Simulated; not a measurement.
# C2H4, PBE: a self-consistent calculation at fixed positions

Program: an electronic-structure code (development build), plane waves with its own PAW datasets. The system is an isolated atom, molecule or cluster in a periodic box.

## Input

Lengths are in Å, energies in eV and positions fractional. Keys for the starting density, mixing and convergence are left out.

```yaml
crystal:
  lattice:
    - [11.067736, 0.0, 0.0]
    - [0.0, 11.828373, 0.0]
    - [0.0, 0.0, 10.484169]
  atoms:
    - { symbol: C, position: [0.519809819, 0.545640521, 0.519975773] }
    - { symbol: C, position: [0.481360503, 0.450013255, 0.480682933] }
    - { symbol: H, position: [0.598497006, 0.560228915, 0.576148675] }
    - { symbol: H, position: [0.472682923, 0.624316135, 0.488075821] }
    - { symbol: H, position: [0.528139191, 0.375683865, 0.515871916] }
    - { symbol: H, position: [0.401502994, 0.439600964, 0.423851325] }
kpoints:
  mp_grid: { grid: [1, 1, 1], shift: [0.0, 0.0, 0.0] }
magnetization:
  spin_polarized: false
scf:
  occupations: { method: gaussian, width: 0.1915 }
  lower_state_search: "off"
hamiltonian:
  pseudopotentials: { kind: paw }
  xc: pbe
basis:
  ecutwfc: 420
```

## Result

- Free energy: -565.1873 eV per cell, -94.1979 eV per atom (its zero depends on the PAW datasets)
- Energy extrapolated to zero smearing: -565.1873 eV per cell
- Valence electrons: 12
- k-points at the start of the run: 1
- Spin: not polarised

Electrons near each atom are the smooth valence density's integral over a sphere (radii in Å: C 1.06, H 0.66). The spheres may overlap, only waves up to 11 Å⁻¹ are summed, and the values aren't ionic charges.

| Atom | Electrons |
|---|---|
| C 1 | 4.69 |
| C 2 | 4.71 |
| H 3 | 0.90 |
| H 4 | 0.84 |
| H 5 | 0.88 |
| H 6 | 0.89 |

Long-wave Fourier components of the smooth valence density, as its integral over the cell times exp(-iG·r), in electrons:

| h k l | d, Å | Re | Im |
|---|---|---|---|
| 0 1 0 | 11.828 | -10.6 | -0.10 |
| 1 0 0 | 11.068 | -11.1 | 0.03 |
| 0 0 1 | 10.484 | -11.2 | 0.04 |
| 1 1 0 | 8.082 | 9.38 | 0.06 |
| 1 -1 0 | 8.082 | 10.2 | -0.13 |
| 0 1 1 | 7.846 | 9.42 | 0.06 |
| 0 1 -1 | 7.846 | 10.3 | 0.13 |
| 1 0 1 | 7.611 | 9.86 | -0.06 |
| 1 0 -1 | 7.611 | 11.0 | 0.00 |
| 1 1 1 | 6.401 | -7.91 | -0.03 |
| 1 1 -1 | 6.401 | -9.70 | -0.09 |
| 1 -1 1 | 6.401 | -9.46 | 0.15 |
| 1 -1 -1 | 6.401 | -9.66 | 0.09 |
| 0 2 0 | 5.914 | 7.12 | 0.16 |

This state isn't known to be the ground state.
